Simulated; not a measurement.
# CrO3Y, PBE: a self-consistent calculation at fixed positions

Program: an electronic-structure code (development build), plane waves with its own PAW datasets. The cell is a known structure type with other elements put in, at an estimated volume. It was generated, and needn't be a real material.

## Input

Lengths are in Å, energies in eV and positions fractional. Keys for the starting density, mixing and convergence are left out.

```yaml
crystal:
  lattice:
    - [4.02505817, 0.0, 0.0]
    - [0.0, 4.02505817, 0.0]
    - [0.0, 0.0, 4.02505817]
  atoms:
    - { symbol: Cr, position: [0.0, 0.0, 0.0], spin: 3.0 }
    - { symbol: O, position: [0.5, 0.0, 0.0] }
    - { symbol: O, position: [0.0, 0.5, 0.0] }
    - { symbol: O, position: [0.0, 0.0, 0.5] }
    - { symbol: "Y", position: [0.5, 0.5, 0.5] }
kpoints:
  mp_grid: { grid: [5, 5, 5], shift: [0.0, 0.0, 0.0] }
magnetization:
  spin_polarized: true
scf:
  occupations: { method: fermi_dirac, width: 0.0396 }
hamiltonian:
  pseudopotentials: { kind: paw }
  xc: pbe
basis:
  ecutwfc: 420
```

## Result

- Free energy: -8933.1093 eV per cell, -1786.6219 eV per atom (its zero depends on the PAW datasets)
- Energy extrapolated to zero smearing: -8933.1093 eV per cell
- Valence electrons: 43
- k-points at the start of the run: 10
- Spin: collinear
- Total spin moment of the cell: about 3.0 μB

Electrons near each atom are the smooth valence density's integral over a sphere (radii in Å: Cr 1.40, O 0.95, Y 1.40). The spheres may overlap, only waves up to 11 Å⁻¹ are summed, and the values aren't ionic charges. The spin moments are the program's own, from other spheres that don't overlap.

| Atom | Electrons | Spin moment, μB |
|---|---|---|
| Cr 1 | 13.90 | 2.35 |
| O 2 | 5.64 | 0.03 |
| O 3 | 5.64 | 0.03 |
| O 4 | 5.64 | 0.03 |
| Y 5 | 8.47 | 0.04 |

Long-wave Fourier components of the smooth valence density, as the integral over the cell of the density times exp(-iG·r), in electrons:

| h k l | d, Å | Re | Im |
|---|---|---|---|
| 0 0 1 | 4.025 | 9.29 | 0.00 |
| 0 1 0 | 4.025 | 9.29 | 0.00 |
| 1 0 0 | 4.025 | 9.29 | 0.00 |
| 0 1 1 | 2.846 | 9.44 | 0.00 |
| 0 1 -1 | 2.846 | 9.44 | 0.00 |
| 1 0 1 | 2.846 | 9.44 | 0.00 |
| 1 0 -1 | 2.846 | 9.44 | 0.00 |
| 1 1 0 | 2.846 | 9.44 | 0.00 |
| 1 -1 0 | 2.846 | 9.44 | 0.00 |
| 1 1 1 | 2.324 | -6.91 | 0.00 |
| 1 1 -1 | 2.324 | -6.91 | 0.00 |
| 1 -1 1 | 2.324 | -6.91 | 0.00 |
| 1 -1 -1 | 2.324 | -6.91 | 0.00 |
| 0 0 2 | 2.013 | 18.6 | 0.00 |

This state isn't known to be the ground state.
